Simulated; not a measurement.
# BaPr2CoO5, a composed functional +U: a self-consistent calculation at fixed positions

Program: an electronic-structure code (development build), plane waves with its own PAW datasets. The cell is a known structure type with other elements put in, at an estimated volume. It was generated, and needn't be a real material.

## Input

Lengths are in Å, energies in eV and positions fractional. Keys for the starting density, mixing and convergence are left out.

```yaml
crystal:
  lattice:
    - [0.0, 5.822963, 0.0]
    - [3.771167, 0.0, 0.0]
    - [1.885583, 2.911481, -5.781786]
  atoms:
    - { symbol: Ba, position: [0.0, 0.0, 0.0] }
    - { symbol: Pr, position: [0.7036, 0.2036, 0.5928] }
    - { symbol: Pr, position: [0.2964, 0.7964, 0.4072] }
    - { symbol: Co, position: [0.5, 0.5, 0.0] }
    - { symbol: O, position: [0.5, 0.0, 0.0] }
    - { symbol: O, position: [0.109, 0.351, 0.298] }
    - { symbol: O, position: [0.593, 0.351, 0.298] }
    - { symbol: O, position: [0.891, 0.649, 0.702] }
    - { symbol: O, position: [0.407, 0.649, 0.702] }
kpoints:
  mp_grid: { grid: [4, 5, 3], shift: [0.5, 0.0, 0.0] }
magnetization:
  spin_polarized: false
scf:
  occupations: { method: fermi_dirac, width: 0.0373 }
hamiltonian:
  pseudopotentials: { kind: paw }
  xc: { exchange: r2scan, correlation: pbe }
  hubbard:
    projectors: all-electron-ortho-atomic
    sites: [{ species: Pr, l: f, u_eff: 6.22 }]
basis:
  ecutwfc: 500
```

## Result

- Free energy: -27841.0609 eV per cell, -3093.4512 eV per atom (its zero depends on the PAW datasets)
- Energy extrapolated to zero smearing: -27841.0415 eV per cell
- Valence electrons: 83
- k-points at the start of the run: 30
- Spin: not polarised

Electrons near each atom are the smooth valence density's integral over a sphere (radii in Å: Ba 1.40, Pr 1.40, Co 1.39, O 0.95). The spheres may overlap, only waves up to 11 Å⁻¹ are summed, and the values aren't ionic charges.

| Atom | Electrons |
|---|---|
| Ba 1 | 7.35 |
| Pr 2 | 10.57 |
| Pr 3 | 10.57 |
| Co 4 | 17.01 |
| O 5 | 5.86 |
| O 6 | 5.74 |
| O 7 | 5.74 |
| O 8 | 5.74 |
| O 9 | 5.74 |

Eigenvalues of the Hubbard occupation matrices (for one spin):

- Pr 2 4f: 0.01 0.01 0.01 0.01 0.02 0.02 0.99
- Pr 3 4f: 0.01 0.01 0.01 0.01 0.02 0.02 0.99

Long-wave Fourier components of the smooth valence density, as its integral over the cell times exp(-iG·r), in electrons:

| h k l | d, Å | Re | Im |
|---|---|---|---|
| 0 0 1 | 5.782 | 4.87 | 0.00 |
| 1 0 0 | 5.201 | -20.2 | 0.00 |
| 1 0 1 | 5.201 | -20.2 | 0.00 |
| 0 1 0 | 3.585 | -11.9 | 0.00 |
| 0 1 1 | 3.585 | -11.9 | 0.00 |
| 1 0 2 | 3.214 | -3.44 | 0.00 |
| 1 0 -1 | 3.214 | -3.44 | 0.00 |
| 1 -1 0 | 3.165 | 0.60 | 0.00 |
| 1 1 1 | 3.165 | 0.60 | 0.00 |
| 2 0 1 | 2.912 | 12.9 | 0.00 |
| 0 0 2 | 2.891 | 9.40 | 0.00 |
| 1 1 0 | 2.776 | 18.8 | 0.00 |
| 1 1 2 | 2.776 | 18.8 | 0.00 |
| 1 -1 1 | 2.776 | 18.8 | 0.00 |

This state isn't known to be the ground state.
